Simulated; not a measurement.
# MnYbO2, PBE0: a self-consistent calculation at fixed positions

Program: an electronic-structure code (development build), plane waves with its own PAW datasets. The cell is a known structure type with other elements put in, at an estimated volume. It was generated, and needn't be a real material.

## Input

Lengths are in Å, energies in eV and positions fractional. Keys for the starting density, mixing and convergence are left out.

```yaml
crystal:
  lattice:
    - [1.783241, 3.088661, 0.0]
    - [-1.783241, 3.088661, 0.0]
    - [0.0, -2.059107, 5.547857]
  atoms:
    - { symbol: Mn, position: [0.0, 0.0, 0.0], spin: 4.5 }
    - { symbol: Yb, position: [0.5, 0.5, 0.5], spin: 1.0 }
    - { symbol: O, position: [0.108, 0.108, 0.324] }
    - { symbol: O, position: [0.892, 0.892, 0.676] }
kpoints:
  mp_grid: { grid: [6, 6, 3], shift: [0, 0, 0] }
magnetization:
  spin_polarized: true
scf:
  occupations: { method: fermi_dirac }
hamiltonian:
  pseudopotentials: { kind: paw }
  xc: pbe0
basis:
  ecutwfc: 420
```

## Result

- Free energy: -18829.2293 eV per cell, -4707.3073 eV per atom (its zero depends on the PAW datasets)
- Energy extrapolated to zero smearing: -18829.2254 eV per cell
- Valence electrons: 51
- k-points at the start of the run: 34
- Spin: collinear
- Total spin moment of the cell: about 5.0 μB

Electrons near each atom are the smooth valence density's integral over a sphere (radii in Å: Mn 1.40, Yb 1.40, O 0.95). The spheres may overlap, only waves up to 11 Å⁻¹ are summed, and the values aren't ionic charges. The spin moments are the program's own, from other spheres that don't overlap.

| Atom | Electrons | Spin moment, μB |
|---|---|---|
| Mn 1 | 14.91 | 3.36 |
| Yb 2 | 22.01 | 0.91 |
| O 3 | 5.84 | 0.03 |
| O 4 | 5.84 | 0.03 |

Long-wave Fourier components of the smooth valence density, as its integral over the cell times exp(-iG·r), in electrons:

| h k l | d, Å | Re | Im |
|---|---|---|---|
| 0 0 1 | 5.548 | -12.7 | 0.00 |
| 0 1 0 | 3.037 | 1.14 | 0.00 |
| 1 1 -1 | 3.037 | 1.14 | 0.00 |
| 1 0 0 | 3.037 | 1.14 | 0.00 |
| 0 1 -1 | 2.896 | 27.9 | 0.00 |
| 1 1 0 | 2.896 | 27.9 | 0.00 |
| 1 0 -1 | 2.896 | 27.9 | 0.00 |
| 0 0 2 | 2.774 | 20.3 | 0.00 |
| 1 1 -2 | 2.480 | 16.2 | 0.00 |
| 0 1 1 | 2.480 | 16.2 | 0.00 |
| 1 0 1 | 2.480 | 16.2 | 0.00 |
| 0 1 -2 | 2.264 | -11.8 | 0.00 |
| 1 1 1 | 2.264 | -11.8 | 0.00 |
| 1 0 -2 | 2.264 | -11.8 | 0.00 |

This state isn't known to be the ground state.
